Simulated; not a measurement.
# NPu, PBE +U with spin-orbit coupling: a self-consistent calculation at fixed positions

Program: an electronic-structure code (development build), plane waves with its own PAW datasets. The cell matches entry 1537834 of the Crystallography Open Database, at 1.015 times its volume per atom.

## Input

Lengths are in Å, energies in eV and positions fractional. Keys for the starting density, mixing and convergence are left out.

```yaml
crystal:
  lattice:
    - [0.0, 2.471532, 2.471532]
    - [2.471532, 0.0, 2.471532]
    - [2.471532, 2.471532, 0.0]
  atoms:
    - { symbol: "N", position: [0.5, 0.5, 0.5] }
    - { symbol: Pu, position: [0.0, 0.0, 0.0] }
kpoints:
  mp_grid: { grid: [6, 6, 6], shift: [0.0, 0.0, 0.0] }
magnetization:
  noncollinear: true
  spin_orbit: true
scf:
  occupations: { method: fermi_dirac }
hamiltonian:
  pseudopotentials: { kind: paw_fr }
  xc: pbe
  hubbard:
    projectors: all-electron-ortho-atomic
    sites: [{ species: Pu, l: f, u_eff: 7.39 }]
basis:
  ecutwfc: 420
```

## Result

- Free energy: -15551.8759 eV per cell, -7775.9379 eV per atom (its zero depends on the PAW datasets)
- Energy extrapolated to zero smearing: -15551.8373 eV per cell
- Valence electrons: 21
- k-points at the start of the run: 112 (the crystal's symmetry wasn't imposed)
- Spin: spinor wavefunctions, with every site's spin moment under 0.01 μB

Electrons near each atom are the smooth valence density's integral over a sphere (radii in Å: N 1.02, Pu 1.40). The spheres may overlap, only waves up to 11 Å⁻¹ are summed, and the values aren't ionic charges.

| Atom | Electrons |
|---|---|
| N 1 | 4.89 |
| Pu 2 | 13.25 |

Eigenvalues of the Hubbard occupation matrices (spin and orbital together):

- Pu 2 5f: 0.01 0.01 0.02 0.02 0.03 0.03 0.04 0.04 0.31 0.31 0.99 0.99 0.99 0.99

Long-wave Fourier components of the smooth valence density, as the integral over the cell of the density times exp(-iG·r), in electrons:

| h k l | d, Å | Re | Im |
|---|---|---|---|
| 0 0 1 | 2.854 | 3.53 | 0.00 |
| 0 1 0 | 2.854 | 3.53 | 0.00 |
| 1 0 0 | 2.854 | 3.53 | 0.00 |
| 1 1 1 | 2.854 | 3.51 | 0.00 |
| 0 1 1 | 2.471 | 8.29 | 0.00 |
| 1 0 1 | 2.471 | 8.29 | 0.00 |
| 1 1 0 | 2.471 | 8.29 | 0.00 |
| 0 1 -1 | 1.748 | 3.76 | 0.00 |
| 1 0 -1 | 1.748 | 3.76 | 0.00 |
| 1 1 2 | 1.748 | 3.78 | 0.00 |
| 1 -1 0 | 1.748 | 3.76 | 0.00 |
| 1 2 1 | 1.748 | 3.78 | 0.00 |
| 2 1 1 | 1.748 | 3.78 | 0.00 |
| 0 1 2 | 1.490 | 0.13 | 0.00 |

A later search on this cell and these settings reached a state 1195 meV per atom lower, so the state above isn't the ground state. An open f shell has many self-consistent states, and a run often ends in a higher one.
